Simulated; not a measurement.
# Eu3TaH6, a composed functional: a self-consistent calculation at fixed positions

Program: an electronic-structure code (development build), plane waves with its own PAW datasets. The cell is a known structure type with other elements put in, at an estimated volume. It was generated, and needn't be a real material.

## Input

Lengths are in Å, energies in eV and positions fractional. Keys for the starting density, mixing and convergence are left out.

```yaml
crystal:
  lattice:
    - [0.0, 4.032769, 4.032769]
    - [4.032769, 0.0, 4.032769]
    - [4.032769, 4.032769, 0.0]
  atoms:
    - { symbol: Eu, position: [0.5, 0.5, 0.5] }
    - { symbol: Ta, position: [0.0, 0.0, 0.0] }
    - { symbol: H, position: [0.75, 0.25, 0.25] }
    - { symbol: H, position: [0.25, 0.75, 0.25] }
    - { symbol: H, position: [0.25, 0.75, 0.75] }
    - { symbol: H, position: [0.75, 0.25, 0.75] }
    - { symbol: H, position: [0.25, 0.25, 0.75] }
    - { symbol: H, position: [0.75, 0.75, 0.25] }
    - { symbol: Eu, position: [0.25, 0.25, 0.25] }
    - { symbol: Eu, position: [0.75, 0.75, 0.75] }
kpoints:
  mp_grid: { grid: [4, 4, 4], shift: [0.0, 0.0, 0.0] }
magnetization:
  spin_polarized: false
scf:
  occupations: { method: methfessel_paxton, width: 0.016 }
  lower_state_search: "off"
hamiltonian:
  pseudopotentials: { kind: paw }
  xc: { exchange: { rpw86: 0.87, pbe: 0.13 }, correlation: pbesol }
basis:
  ecutwfc: 420
```

## Result

- Free energy: -36587.9311 eV per cell, -3658.7931 eV per atom (its zero depends on the PAW datasets)
- Energy extrapolated to zero smearing: -36587.9306 eV per cell
- Valence electrons: 70
- k-points at the start of the run: 8
- Spin: not polarised

Electrons near each atom are the smooth valence density's integral over a sphere (radii in Å: Eu 1.40, Ta 1.40, H 0.66). The spheres may overlap, only waves up to 11 Å⁻¹ are summed, and the values aren't ionic charges.

| Atom | Electrons |
|---|---|
| Eu 1 | 15.11 |
| Ta 2 | 11.12 |
| H 3 | 0.70 |
| H 4 | 0.70 |
| H 5 | 0.70 |
| H 6 | 0.70 |
| H 7 | 0.70 |
| H 8 | 0.70 |
| Eu 9 | 14.74 |
| Eu 10 | 14.74 |

Long-wave Fourier components of the smooth valence density, as its integral over the cell times exp(-iG·r), in electrons:

| h k l | d, Å | Re | Im |
|---|---|---|---|
| 0 0 1 | 4.657 | -3.37 | 0.00 |
| 0 1 0 | 4.657 | -3.37 | 0.00 |
| 1 0 0 | 4.657 | -3.37 | 0.00 |
| 1 1 1 | 4.657 | -3.37 | 0.00 |
| 0 1 1 | 4.033 | -1.54 | 0.00 |
| 1 0 1 | 4.033 | -1.54 | 0.00 |
| 1 1 0 | 4.033 | -1.54 | 0.00 |
| 1 2 1 | 2.852 | 32.3 | 0.00 |
| 2 1 1 | 2.852 | 32.3 | 0.00 |
| 0 1 -1 | 2.852 | 32.3 | 0.00 |
| 1 0 -1 | 2.852 | 32.3 | 0.00 |
| 1 1 2 | 2.852 | 32.3 | 0.00 |
| 1 -1 0 | 2.852 | 32.3 | 0.00 |
| 0 1 2 | 2.432 | -2.94 | 0.00 |

A later search on this cell and these settings reached a state 21 meV per atom lower, so the state above isn't the ground state.
